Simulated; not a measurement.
# O6Au4, PBEsol: a self-consistent calculation at fixed positions

Program: an electronic-structure code (development build), plane waves with its own PAW datasets. The cell is strained, with displaced atoms. It was generated, and needn't be a real material.

## Input

Lengths are in Å, energies in eV and positions fractional. Keys for the starting density, mixing and convergence are left out.

```yaml
crystal:
  lattice:
    - [0.006767, 0.027161, 3.839906]
    - [0.064069, -5.323943, 1.882728]
    - [6.325102, -0.087575, -1.908645]
  atoms:
    - { symbol: O, position: [0.800633, 0.007825, 0.012538] }
    - { symbol: O, position: [0.583596, 0.523692, 0.485811] }
    - { symbol: O, position: [0.95282, 0.564149, 0.181368] }
    - { symbol: O, position: [0.312382, 0.461942, 0.842855] }
    - { symbol: O, position: [0.521874, 0.04751, 0.338946] }
    - { symbol: O, position: [0.272583, 0.949414, 0.690145] }
    - { symbol: Au, position: [0.601828, 0.736684, 0.932214] }
    - { symbol: Au, position: [0.456309, 0.29196, 0.127135] }
    - { symbol: Au, position: [0.492129, 0.241607, 0.606499] }
    - { symbol: Au, position: [0.091159, 0.742213, 0.424303] }
kpoints:
  mp_grid: { grid: [5, 4, 3], shift: [0.5, 0.0, 0.0] }
magnetization:
  spin_polarized: false
scf:
  occupations: { method: gaussian, width: 0.0702 }
  lower_state_search: "off"
hamiltonian:
  pseudopotentials: { kind: paw }
  xc: pbesol
basis:
  ecutwfc: 420
```

## Result

- Free energy: -55377.5479 eV per cell, -5537.7548 eV per atom (its zero depends on the PAW datasets)
- Energy extrapolated to zero smearing: -55377.5479 eV per cell
- Valence electrons: 112
- k-points at the start of the run: 31
- Spin: not polarised

Electrons near each atom are the smooth valence density's integral over a sphere (radii in Å: O 0.95, Au 1.40). The spheres may overlap, only waves up to 11 Å⁻¹ are summed, and the values aren't ionic charges.

| Atom | Electrons |
|---|---|
| O 1 | 5.62 |
| O 2 | 5.67 |
| O 3 | 5.79 |
| O 4 | 5.59 |
| O 5 | 5.61 |
| O 6 | 5.60 |
| Au 7 | 18.46 |
| Au 8 | 18.20 |
| Au 9 | 18.00 |
| Au 10 | 18.40 |

Long-wave Fourier components of the smooth valence density, as the integral over the cell of the density times exp(-iG·r), in electrons:

| h k l | d, Å | Re | Im |
|---|---|---|---|
| 0 0 1 | 6.327 | -0.67 | -3.22 |
| 0 1 0 | 5.336 | -5.25 | 1.93 |
| 0 1 1 | 4.126 | -2.79 | 4.73 |
| 0 1 -1 | 4.033 | -2.20 | -2.25 |
| 1 0 -1 | 3.493 | -10.3 | 23.3 |
| 1 0 0 | 3.485 | -30.0 | -3.60 |
| 1 1 0 | 3.470 | -3.81 | 29.8 |
| 1 1 -1 | 3.450 | -25.9 | -12.4 |
| 0 0 2 | 3.164 | 16.3 | -3.19 |
| 1 0 -2 | 2.757 | -2.52 | -3.08 |
| 1 1 1 | 2.752 | 0.80 | -5.85 |
| 0 1 2 | 2.749 | -34.6 | 10.2 |
| 1 0 1 | 2.745 | -4.73 | 2.19 |
| 1 1 -2 | 2.722 | -6.43 | 1.70 |

This state isn't known to be the ground state.
